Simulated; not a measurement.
# Si2Ag2Dy, a composed functional: a self-consistent calculation at fixed positions

Program: an electronic-structure code (development build), plane waves with its own PAW datasets. The cell is a known structure type with other elements put in, at an estimated volume. It was generated, and needn't be a real material.

## Input

Lengths are in Å, energies in eV and positions fractional. Keys for the starting density, mixing and convergence are left out.

```yaml
crystal:
  lattice:
    - [0.0, 4.07100845, 0.0]
    - [4.07100845, 0.0, 0.0]
    - [2.03550423, 2.03550423, -5.25131629]
  atoms:
    - { symbol: Si, position: [0.375, 0.375, 0.25] }
    - { symbol: Si, position: [0.625, 0.625, 0.75] }
    - { symbol: Ag, position: [0.75, 0.25, 0.5] }
    - { symbol: Ag, position: [0.25, 0.75, 0.5] }
    - { symbol: Dy, position: [0.0, 0.0, 0.0] }
kpoints:
  mp_grid: { grid: [5, 5, 4], shift: [0.0, 0.0, 0.0] }
magnetization:
  spin_polarized: false
scf:
  occupations: { method: tetrahedron }
  lower_state_search: "off"
hamiltonian:
  pseudopotentials: { kind: paw }
  xc: { exchange: { rpbe: 0.23, b88: 0.77 }, correlation: pbe }
basis:
  ecutwfc: 420
```

## Result

- Free energy: -27118.8730 eV per cell, -5423.7746 eV per atom (its zero depends on the PAW datasets)
- Valence electrons: 66
- k-points at the start of the run: 33
- Spin: not polarised

Electrons near each atom are the smooth valence density's integral over a sphere (radii in Å: Si 1.40, Ag 1.40, Dy 1.40). The spheres may overlap, only waves up to 11 Å⁻¹ are summed, and the values aren't ionic charges.

| Atom | Electrons |
|---|---|
| Si 1 | 3.68 |
| Si 2 | 3.68 |
| Ag 3 | 18.54 |
| Ag 4 | 18.54 |
| Dy 5 | 17.89 |

Long-wave Fourier components of the smooth valence density, as its integral over the cell times exp(-iG·r), in electrons:

| h k l | d, Å | Re | Im |
|---|---|---|---|
| 0 0 1 | 5.251 | -16.0 | 0.00 |
| 0 1 0 | 3.796 | 12.0 | 0.00 |
| 0 1 1 | 3.796 | 12.0 | 0.00 |
| 1 0 0 | 3.796 | 12.0 | 0.00 |
| 1 0 1 | 3.796 | 12.0 | 0.00 |
| 1 1 1 | 2.879 | -10.3 | 0.00 |
| 1 -1 0 | 2.879 | -10.3 | 0.00 |
| 0 1 2 | 2.654 | 12.5 | 0.00 |
| 0 1 -1 | 2.654 | 12.5 | 0.00 |
| 1 0 2 | 2.654 | 12.5 | 0.00 |
| 1 0 -1 | 2.654 | 12.5 | 0.00 |
| 0 0 2 | 2.626 | 32.6 | 0.00 |
| 1 1 0 | 2.524 | 32.8 | 0.00 |
| 1 -1 1 | 2.524 | 32.8 | 0.00 |

A later search on this cell and these settings reached a state 3.5 meV per atom lower, so the state above isn't the ground state.
